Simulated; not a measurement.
# SBeO4, HSE06: a self-consistent calculation at fixed positions

Program: an electronic-structure code (development build), plane waves with its own PAW datasets. The cell matches entry 1528540 of the Crystallography Open Database, at 1.014 times its volume per atom.

## Input

Lengths are in Å, energies in eV and positions fractional. Keys for the starting density, mixing and convergence are left out.

```yaml
crystal:
  lattice:
    - [0.0, 4.510603, 0.0]
    - [4.510603, 0.0, 0.0]
    - [2.255301, 2.255301, -3.46583]
  atoms:
    - { symbol: S, position: [0.0, 0.0, 0.0] }
    - { symbol: Be, position: [0.75, 0.25, 0.5] }
    - { symbol: O, position: [0.364, 0.002, 0.74] }
    - { symbol: O, position: [0.998, 0.104, 0.26] }
    - { symbol: O, position: [0.896, 0.258, 0.74] }
    - { symbol: O, position: [0.742, 0.636, 0.26] }
kpoints:
  mp_grid: { grid: [3, 3, 3], shift: [0, 0, 0] }
magnetization:
  spin_polarized: false
scf:
  occupations: { method: fermi_dirac }
hamiltonian:
  pseudopotentials: { kind: paw }
  xc: hse06
basis:
  ecutwfc: 420
```

## Result

The hybrid ran on the mesh above. Its free energy and density were then corrected to a 5×5×5 mesh, by adding the change that a PBE run showed between the two meshes.

- Free energy: -3265.2888 eV per cell, -544.2148 eV per atom (its zero depends on the PAW datasets)
- Valence electrons: 32
- k-points at the start of the run: 6
- Spin: not polarised

Electrons near each atom are the smooth valence density's integral over a sphere (radii in Å: S 1.32, Be 1.31, O 0.95). The spheres may overlap, only waves up to 11 Å⁻¹ are summed, and the values aren't ionic charges.

| Atom | Electrons |
|---|---|
| S 1 | 9.59 |
| Be 2 | 5.25 |
| O 3 | 6.01 |
| O 4 | 6.01 |
| O 5 | 6.01 |
| O 6 | 6.01 |

Long-wave Fourier components of the smooth valence density, as its integral over the cell times exp(-iG·r), in electrons:

| h k l | d, Å | Re | Im |
|---|---|---|---|
| 0 1 0 | 3.781 | 8.47 | -5.09 |
| 0 1 1 | 3.781 | 8.47 | 5.09 |
| 1 0 0 | 3.781 | 8.47 | 5.09 |
| 1 0 1 | 3.781 | 8.47 | -5.09 |
| 0 0 1 | 3.466 | 0.86 | 0.00 |
| 1 1 1 | 3.189 | 3.15 | 0.00 |
| 1 -1 0 | 3.189 | 3.15 | 0.00 |
| 1 1 0 | 2.347 | 1.39 | -10.6 |
| 1 1 2 | 2.347 | 1.39 | 10.6 |
| 1 -1 1 | 2.347 | 1.39 | -10.6 |
| 1 -1 -1 | 2.347 | 1.39 | 10.6 |
| 0 2 1 | 2.255 | -5.81 | 0.00 |
| 2 0 1 | 2.255 | -5.81 | 0.00 |
| 0 1 -1 | 2.056 | -3.12 | -2.35 |

This state isn't known to be the ground state.
